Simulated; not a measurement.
# S16Ga4In4Cd4Sb, a composed functional: a self-consistent calculation at fixed positions

Program: an electronic-structure code (development build), plane waves with its own PAW datasets. The cell is a crystal's, with a point defect. It was generated, and needn't be a real material.

## Input

Lengths are in Å, energies in eV and positions fractional. Keys for the starting density, mixing and convergence are left out.

```yaml
crystal:
  lattice:
    - [6.296093, 3.491355, 0.031773]
    - [-4.120928, 6.850265, 0.134234]
    - [-0.05744, 0.218737, 13.116139]
  atoms:
    - { symbol: S, position: [0.003113, 0.000348, 0.340453] }
    - { symbol: S, position: [0.003221, 0.500196, 0.343] }
    - { symbol: S, position: [0.504083, 0.250241, 0.343079] }
    - { symbol: S, position: [0.501952, 0.753776, 0.343191] }
    - { symbol: S, position: [0.167143, 0.251193, 0.099812] }
    - { symbol: S, position: [0.164418, 0.747966, 0.104298] }
    - { symbol: S, position: [0.668899, 0.001335, 0.103549] }
    - { symbol: S, position: [0.662082, 0.496777, 0.102993] }
    - { symbol: Ga, position: [0.164835, 0.247471, 0.286092] }
    - { symbol: Ga, position: [0.163048, 0.749086, 0.284627] }
    - { symbol: Ga, position: [0.671753, 0.999045, 0.284041] }
    - { symbol: Ga, position: [0.670538, 0.504801, 0.283497] }
    - { symbol: In, position: [0.160956, 0.256356, 0.805121] }
    - { symbol: In, position: [0.156106, 0.743937, 0.802999] }
    - { symbol: In, position: [0.675591, 0.999878, 0.805705] }
    - { symbol: In, position: [0.674082, 0.50438, 0.799574] }
    - { symbol: Cd, position: [0.005309, 0.00802, 0.538927] }
    - { symbol: Cd, position: [0.002849, 0.497332, 0.536827] }
    - { symbol: Cd, position: [0.501621, 0.247269, 0.533651] }
    - { symbol: Cd, position: [0.493204, 0.742781, 0.538304] }
    - { symbol: S, position: [0.329277, 0.490615, 0.926915] }
    - { symbol: S, position: [0.332378, 0.005608, 0.921396] }
    - { symbol: S, position: [0.833017, 0.249463, 0.921976] }
    - { symbol: S, position: [0.833121, 0.753528, 0.922382] }
    - { symbol: S, position: [0.161671, 0.253231, 0.612721] }
    - { symbol: S, position: [0.163112, 0.746085, 0.614117] }
    - { symbol: S, position: [0.667425, 0.000545, 0.607024] }
    - { symbol: S, position: [0.669302, 0.505165, 0.613359] }
    - { symbol: Sb, position: [0.986132, 0.036684, 0.166787] }
kpoints:
  mp_grid: { grid: [3, 3, 2], shift: [0.5, 0.0, 0.5] }
magnetization:
  spin_polarized: false
scf:
  occupations: { method: fermi_dirac }
  lower_state_search: "off"
hamiltonian:
  pseudopotentials: { kind: paw }
  xc: { exchange: slater, correlation: vwn5 }
basis:
  ecutwfc: 420
```

## Result

- Free energy: -89387.2682 eV per cell, -3082.3196 eV per atom (its zero depends on the PAW datasets)
- Energy extrapolated to zero smearing: -89387.0758 eV per cell
- Valence electrons: 295
- k-points at the start of the run: 9
- Spin: not polarised

Electrons near each atom are the smooth valence density's integral over a sphere (radii in Å: S 1.32, Ga 1.40, In 1.40, Cd 1.40, Sb 1.40). The spheres may overlap, only waves up to 11 Å⁻¹ are summed, and the values aren't ionic charges.

| Atom | Electrons |
|---|---|
| S 1 | 5.54 |
| S 2 | 5.30 |
| S 3 | 5.28 |
| S 4 | 5.28 |
| S 5 | 5.25 |
| S 6 | 5.04 |
| S 7 | 5.15 |
| S 8 | 4.99 |
| Ga 9 | 12.09 |
| Ga 10 | 12.03 |
| Ga 11 | 12.09 |
| Ga 12 | 11.92 |
| In 13 | 11.32 |
| In 14 | 11.31 |
| In 15 | 11.29 |
| In 16 | 11.33 |
| Cd 17 | 18.81 |
| Cd 18 | 18.79 |
| Cd 19 | 18.75 |
| Cd 20 | 18.77 |
| S 21 | 4.96 |
| S 22 | 4.98 |
| S 23 | 5.00 |
| S 24 | 4.98 |
| S 25 | 5.35 |
| S 26 | 5.34 |
| S 27 | 5.30 |
| S 28 | 5.34 |
| Sb 29 | 13.48 |

Long-wave Fourier components of the smooth valence density, as the integral over the cell of the density times exp(-iG·r), in electrons:

| h k l | d, Å | Re | Im |
|---|---|---|---|
| 0 0 1 | 13.110 | -54.1 | -4.36 |
| 0 1 0 | 7.986 | 11.7 | -4.05 |
| 1 0 0 | 7.195 | 16.6 | 1.50 |
| 0 1 1 | 6.925 | 4.31 | -13.0 |
| 0 1 -1 | 6.721 | 9.41 | 11.2 |
| 0 0 2 | 6.555 | -7.04 | -0.44 |
| 1 0 1 | 6.334 | 7.66 | -7.34 |
| 1 0 -1 | 6.281 | 6.00 | 11.2 |
| 1 -1 0 | 5.442 | 12.0 | 5.49 |
| 1 1 0 | 5.253 | 11.8 | -1.71 |
| 0 1 2 | 5.152 | -6.98 | -10.7 |
| 1 -1 -1 | 5.054 | 4.37 | 11.1 |
| 1 -1 1 | 4.999 | 8.65 | -8.58 |
| 0 1 -2 | 4.985 | -4.11 | 7.66 |

This state isn't known to be the ground state.
